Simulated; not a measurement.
# Hg2U, PBE: a self-consistent calculation at fixed positions

Program: an electronic-structure code (development build), plane waves with its own PAW datasets. The cell matches entry 1523638 of the Crystallography Open Database, at 1.038 times its volume per atom.

## Input

Lengths are in Å, energies in eV and positions fractional. Keys for the starting density, mixing and convergence are left out.

```yaml
crystal:
  lattice:
    - [2.51931, 4.36357, 0.0]
    - [-2.51931, 4.36357, 0.0]
    - [0.0, 0.0, 3.258497]
  atoms:
    - { symbol: Hg, position: [0.3333, 0.3334, 0.5] }
    - { symbol: Hg, position: [0.6666, 0.6667, 0.5] }
    - { symbol: U, position: [0.0, 0.0, 0.0] }
kpoints:
  mp_grid: { grid: [4, 4, 6], shift: [0.0, 0.0, 0.5] }
magnetization:
  spin_polarized: false
scf:
  occupations: { method: fermi_dirac }
  lower_state_search: "off"
hamiltonian:
  pseudopotentials: { kind: paw }
  xc: pbe
basis:
  ecutwfc: 420
```

## Result

- Free energy: -41716.6537 eV per cell, -13905.5512 eV per atom (its zero depends on the PAW datasets)
- Energy extrapolated to zero smearing: -41716.4700 eV per cell
- Valence electrons: 54
- k-points at the start of the run: 21
- Spin: not polarised

Electrons near each atom are the smooth valence density's integral over a sphere (radii in Å: Hg 1.40, U 1.40). The spheres may overlap, only waves up to 11 Å⁻¹ are summed, and the values aren't ionic charges.

| Atom | Electrons |
|---|---|
| Hg 1 | 18.69 |
| Hg 2 | 18.69 |
| U 3 | 10.86 |

Long-wave Fourier components of the smooth valence density, as the integral over the cell of the density times exp(-iG·r), in electrons:

| h k l | d, Å | Re | Im |
|---|---|---|---|
| 0 1 0 | 4.364 | -7.09 | 0.01 |
| 1 0 0 | 4.364 | -7.09 | -0.01 |
| 1 1 0 | 4.364 | -7.09 | 0.00 |
| 0 0 1 | 3.259 | -20.6 | 0.00 |
| 0 1 1 | 2.611 | 15.0 | 0.00 |
| 0 1 -1 | 2.611 | 15.0 | 0.00 |
| 1 0 1 | 2.611 | 15.0 | 0.00 |
| 1 0 -1 | 2.611 | 15.0 | 0.00 |
| 1 1 1 | 2.611 | 15.0 | 0.00 |
| 1 1 -1 | 2.611 | 15.0 | 0.00 |
| 1 -1 0 | 2.519 | 25.1 | 0.01 |
| 1 2 0 | 2.519 | 25.1 | -0.01 |
| 2 1 0 | 2.519 | 25.1 | 0.01 |
| 0 2 0 | 2.182 | -5.93 | 0.01 |

This state isn't known to be the ground state.
